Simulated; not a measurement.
# NaLi5Sn4, PBE: a self-consistent calculation at fixed positions

Program: an electronic-structure code (development build), plane waves with its own PAW datasets. The cell is strained, with displaced atoms. It was generated, and needn't be a real material.

## Input

Lengths are in Å, energies in eV and positions fractional. Keys for the starting density, mixing and convergence are left out.

```yaml
crystal:
  lattice:
    - [4.821533, -0.005985, 0.001047]
    - [-2.415949, 4.172744, 0.00759]
    - [-2.410144, 1.41394, 10.792112]
  atoms:
    - { symbol: Na, position: [0.46812, 0.491381, 0.479659] }
    - { symbol: Li, position: [0.584, 0.476842, 0.756979] }
    - { symbol: Li, position: [0.959685, 0.077214, 0.804282] }
    - { symbol: Sn, position: [0.759212, 0.171553, 0.32489] }
    - { symbol: Sn, position: [0.750321, 0.377826, 0.022621] }
    - { symbol: Li, position: [0.826544, 0.113829, 0.581109] }
    - { symbol: Sn, position: [0.217525, 0.819687, 0.657851] }
    - { symbol: Li, position: [0.091869, 0.972676, 0.174806] }
    - { symbol: Sn, position: [0.307968, 0.692616, 0.96278] }
    - { symbol: Li, position: [0.1392, 0.876942, 0.397607] }
kpoints:
  mp_grid: { grid: [4, 4, 2], shift: [0.0, 0.0, 0.5] }
magnetization:
  spin_polarized: false
scf:
  occupations: { method: fermi_dirac }
  lower_state_search: "off"
hamiltonian:
  pseudopotentials: { kind: paw }
  xc: pbe
basis:
  ecutwfc: 420
```

## Result

- Free energy: -26607.9885 eV per cell, -2660.7988 eV per atom (its zero depends on the PAW datasets)
- Energy extrapolated to zero smearing: -26607.9390 eV per cell
- Valence electrons: 80
- k-points at the start of the run: 16
- Spin: not polarised

Electrons near each atom are the smooth valence density's integral over a sphere (radii in Å: Na 1.40, Li 1.40, Sn 1.40). The spheres may overlap, only waves up to 11 Å⁻¹ are summed, and the values aren't ionic charges.

| Atom | Electrons |
|---|---|
| Na 1 | 8.35 |
| Li 2 | 2.65 |
| Li 3 | 2.56 |
| Sn 4 | 12.22 |
| Sn 5 | 12.35 |
| Li 6 | 2.77 |
| Sn 7 | 12.27 |
| Li 8 | 2.48 |
| Sn 9 | 12.32 |
| Li 10 | 2.78 |

Long-wave Fourier components of the smooth valence density, as its integral over the cell times exp(-iG·r), in electrons:

| h k l | d, Å | Re | Im |
|---|---|---|---|
| 0 0 1 | 10.790 | 1.73 | 2.01 |
| 0 0 2 | 5.395 | 13.7 | 2.76 |
| 1 -1 -1 | 4.145 | -15.2 | -2.00 |
| 1 0 0 | 4.137 | -3.80 | 0.08 |
| 0 1 0 | 4.133 | -4.07 | 1.48 |
| 1 -1 0 | 4.044 | -19.8 | -1.65 |
| 0 1 1 | 4.042 | -24.7 | -0.34 |
| 1 0 -1 | 4.035 | -14.4 | 3.02 |
| 1 -1 -2 | 3.715 | 10.5 | -0.12 |
| 1 0 1 | 3.710 | 17.0 | 1.93 |
| 0 1 -1 | 3.701 | 6.40 | 3.19 |
| 0 0 3 | 3.597 | 24.6 | 0.00 |
| 0 1 2 | 3.512 | -12.5 | 1.08 |
| 1 -1 1 | 3.508 | -7.25 | -0.40 |

This state isn't known to be the ground state.
